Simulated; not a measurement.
# OC2H4, r2SCAN: a self-consistent calculation at fixed positions

Program: an electronic-structure code (development build), plane waves with its own PAW datasets. The system is an isolated atom, molecule or cluster in a periodic box.

## Input

Lengths are in Å, energies in eV and positions fractional. Keys for the starting density, mixing and convergence are left out.

```yaml
crystal:
  lattice:
    - [10.868855, 0.0, 0.0]
    - [0.0, 12.022639, 0.0]
    - [0.0, 0.0, 13.193408]
  atoms:
    - { symbol: O, position: [0.509313567, 0.4755004, 0.38274504], spin: 0.3333 }
    - { symbol: C, position: [0.53833118, 0.525972672, 0.478958367], spin: 0.3333 }
    - { symbol: C, position: [0.550491345, 0.472317419, 0.563923057], spin: 0.3333 }
    - { symbol: H, position: [0.424512372, 0.493497304, 0.369090049] }
    - { symbol: H, position: [0.555606006, 0.616339907, 0.478740856] }
    - { symbol: H, position: [0.535347248, 0.383660093, 0.562064491] }
    - { symbol: H, position: [0.575487628, 0.51067342, 0.630909951] }
kpoints:
  mp_grid: { grid: [1, 1, 1], shift: [0.0, 0.0, 0.0] }
magnetization:
  spin_polarized: true
scf:
  occupations: { method: gaussian, width: 0.0643 }
hamiltonian:
  pseudopotentials: { kind: paw }
  xc: r2scan
basis:
  ecutwfc: 500
total_charge: -1
```

## Result

- Free energy: -1135.6573 eV per cell, -162.2368 eV per atom (its zero depends on the PAW datasets)
- Energy extrapolated to zero smearing: -1135.6568 eV per cell
- Valence electrons: 19
- k-points at the start of the run: 1
- Spin: collinear, with every site's spin moment under 0.01 μB

Electrons near each atom are the smooth valence density's integral over a sphere (radii in Å: O 0.95, C 1.06, H 0.66). The spheres may overlap, only waves up to 11 Å⁻¹ are summed, and the values aren't ionic charges.

| Atom | Electrons |
|---|---|
| O 1 | 5.95 |
| C 2 | 4.73 |
| C 3 | 4.74 |
| H 4 | 1.06 |
| H 5 | 0.87 |
| H 6 | 0.88 |
| H 7 | 0.94 |

Long-wave Fourier components of the smooth valence density, as its integral over the cell times exp(-iG·r), in electrons:

| h k l | d, Å | Re | Im |
|---|---|---|---|
| 0 0 1 | 13.193 | -15.0 | -2.80 |
| 0 1 0 | 12.023 | -16.9 | -0.97 |
| 1 0 0 | 10.869 | -16.8 | 3.03 |
| 0 1 1 | 8.886 | 13.9 | 3.39 |
| 0 1 -1 | 8.886 | 14.0 | -2.11 |
| 1 0 1 | 8.389 | 13.3 | 0.05 |
| 1 0 -1 | 8.389 | 14.6 | -5.53 |
| 1 1 0 | 8.063 | 15.7 | -1.84 |
| 1 -1 0 | 8.063 | 15.7 | -3.77 |
| 1 1 1 | 6.880 | -12.3 | -0.74 |
| 1 1 -1 | 6.880 | -13.7 | 4.50 |
| 1 -1 1 | 6.880 | -12.4 | 0.29 |
| 1 -1 -1 | 6.880 | -13.5 | 6.03 |
| 0 0 2 | 6.597 | 7.81 | 3.54 |

This state isn't known to be the ground state.
